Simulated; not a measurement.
# V2F4, PBE: a self-consistent calculation at fixed positions

Program: an electronic-structure code (development build), plane waves with its own PAW datasets. The cell is a known structure type with other elements put in, at an estimated volume. It was generated, and needn't be a real material.

## Input

Lengths are in Å, energies in eV and positions fractional. Keys for the starting density, mixing and convergence are left out.

```yaml
crystal:
  lattice:
    - [4.96924085, 0.0, 0.0]
    - [0.0, 4.96924085, 0.0]
    - [0.0, 0.0, 3.2665388]
  atoms:
    - { symbol: V, position: [0.0, 0.0, 0.0], spin: 3.0 }
    - { symbol: V, position: [0.5, 0.5, 0.5], spin: 3.0 }
    - { symbol: F, position: [0.304, 0.304, 0.0] }
    - { symbol: F, position: [0.696, 0.696, 0.0] }
    - { symbol: F, position: [0.804, 0.196, 0.5] }
    - { symbol: F, position: [0.196, 0.804, 0.5] }
kpoints:
  mp_grid: { grid: [4, 4, 6], shift: [0.5, 0.5, 0.5] }
magnetization:
  spin_polarized: true
scf:
  occupations: { method: fermi_dirac }
hamiltonian:
  pseudopotentials: { kind: paw }
  xc: pbe
basis:
  ecutwfc: 420
```

## Result

- Free energy: -9061.8069 eV per cell, -1510.3011 eV per atom (its zero depends on the PAW datasets)
- Energy extrapolated to zero smearing: -9061.8052 eV per cell
- Valence electrons: 54
- k-points at the start of the run: 9
- Spin: collinear
- Total spin moment of the cell: about 6.0 μB

Electrons near each atom are the smooth valence density's integral over a sphere (radii in Å: V 1.40, F 0.96). The spheres may overlap, only waves up to 11 Å⁻¹ are summed, and the values aren't ionic charges. The spin moments are the program's own, from other spheres that don't overlap.

| Atom | Electrons | Spin moment, μB |
|---|---|---|
| V 1 | 12.03 | 2.30 |
| V 2 | 12.03 | 2.30 |
| F 3 | 6.72 | 0.03 |
| F 4 | 6.72 | 0.03 |
| F 5 | 6.72 | 0.03 |
| F 6 | 6.72 | 0.03 |

Long-wave Fourier components of the smooth valence density, as its integral over the cell times exp(-iG·r), in electrons:

| h k l | d, Å | Re | Im |
|---|---|---|---|
| 1 1 0 | 3.514 | 20.9 | 0.00 |
| 1 -1 0 | 3.514 | 20.9 | 0.00 |
| 0 1 1 | 2.730 | 8.78 | 0.00 |
| 0 1 -1 | 2.730 | 8.78 | 0.00 |
| 1 0 1 | 2.730 | 8.78 | 0.00 |
| 1 0 -1 | 2.730 | 8.78 | 0.00 |
| 0 2 0 | 2.485 | -0.52 | 0.00 |
| 2 0 0 | 2.485 | -0.52 | 0.00 |
| 1 1 1 | 2.392 | -16.8 | 0.00 |
| 1 1 -1 | 2.392 | -16.8 | 0.00 |
| 1 -1 1 | 2.392 | 16.8 | 0.00 |
| 1 -1 -1 | 2.392 | 16.8 | 0.00 |
| 1 2 0 | 2.222 | 10.5 | 0.00 |
| 1 -2 0 | 2.222 | -10.5 | 0.00 |

This state isn't known to be the ground state.
